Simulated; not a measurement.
# Li4Cr2O10, a composed functional: a self-consistent calculation at fixed positions

Program: an electronic-structure code (development build), plane waves with its own PAW datasets. The cell is a known structure type with other elements put in, at an estimated volume. It was generated, and needn't be a real material.

## Input

Lengths are in Å, energies in eV and positions fractional. Keys for the starting density, mixing and convergence are left out.

```yaml
crystal:
  lattice:
    - [0.0, 4.859933, 0.0]
    - [4.857855, -2.429967, 0.0]
    - [2.514729, 0.0, -6.348249]
  atoms:
    - { symbol: Li, position: [0.631, 0.2594, 0.7804] }
    - { symbol: Li, position: [0.3716, 0.7406, 0.7196] }
    - { symbol: Li, position: [0.369, 0.7406, 0.2196] }
    - { symbol: Li, position: [0.6284, 0.2594, 0.2804] }
    - { symbol: Cr, position: [0.0, 0.0, 0.0] }
    - { symbol: Cr, position: [0.0, 0.0, 0.5] }
    - { symbol: O, position: [0.029, 0.38, 0.344] }
    - { symbol: O, position: [0.649, 0.62, 0.156] }
    - { symbol: O, position: [0.971, 0.62, 0.656] }
    - { symbol: O, position: [0.351, 0.38, 0.844] }
    - { symbol: O, position: [0.261, 0.836, 0.944] }
    - { symbol: O, position: [0.425, 0.164, 0.556] }
    - { symbol: O, position: [0.739, 0.164, 0.056] }
    - { symbol: O, position: [0.575, 0.836, 0.444] }
    - { symbol: O, position: [0.805, 0.0, 0.75] }
    - { symbol: O, position: [0.195, 0.0, 0.25] }
kpoints:
  mp_grid: { grid: [4, 4, 3], shift: [0.0, 0.5, 0.5] }
magnetization:
  spin_polarized: false
scf:
  occupations: { method: fermi_dirac }
  lower_state_search: "off"
hamiltonian:
  pseudopotentials: { kind: paw }
  xc: { exchange: { slater: 0.61, b88: 0.39 }, correlation: pbe }
basis:
  ecutwfc: 420
```

## Result

- Free energy: -13015.3765 eV per cell, -813.4610 eV per atom (its zero depends on the PAW datasets)
- Energy extrapolated to zero smearing: -13015.1452 eV per cell
- Valence electrons: 100
- k-points at the start of the run: 16
- Spin: not polarised

Electrons near each atom are the smooth valence density's integral over a sphere (radii in Å: Li 1.40, Cr 1.40, O 0.95). The spheres may overlap, only waves up to 11 Å⁻¹ are summed, and the values aren't ionic charges.

| Atom | Electrons |
|---|---|
| Li 1 | 4.60 |
| Li 2 | 4.60 |
| Li 3 | 4.60 |
| Li 4 | 4.60 |
| Cr 5 | 14.33 |
| Cr 6 | 14.33 |
| O 7 | 5.42 |
| O 8 | 5.42 |
| O 9 | 5.42 |
| O 10 | 5.42 |
| O 11 | 5.42 |
| O 12 | 5.42 |
| O 13 | 5.42 |
| O 14 | 5.42 |
| O 15 | 5.53 |
| O 16 | 5.53 |

Long-wave Fourier components of the smooth valence density, as its integral over the cell times exp(-iG·r), in electrons:

| h k l | d, Å | Re | Im |
|---|---|---|---|
| 0 1 0 | 4.516 | 27.7 | 0.00 |
| 1 0 0 | 4.280 | 13.4 | 0.00 |
| 1 -1 0 | 4.280 | 13.4 | 0.00 |
| 1 0 1 | 3.876 | -0.33 | 0.00 |
| 1 -1 -1 | 3.876 | 0.33 | 0.00 |
| 1 0 -1 | 3.292 | -1.66 | 0.00 |
| 1 -1 1 | 3.292 | 1.66 | 0.00 |
| 0 1 2 | 3.212 | 26.8 | 0.00 |
| 0 0 2 | 3.174 | 9.47 | 0.00 |
| 1 0 2 | 2.793 | 20.4 | 0.00 |
| 1 -1 -2 | 2.793 | 20.4 | 0.00 |
| 1 1 1 | 2.683 | -1.88 | 0.00 |
| 1 -2 -1 | 2.683 | 1.88 | 0.00 |
| 1 1 0 | 2.559 | 16.6 | 0.00 |

This state isn't known to be the ground state.
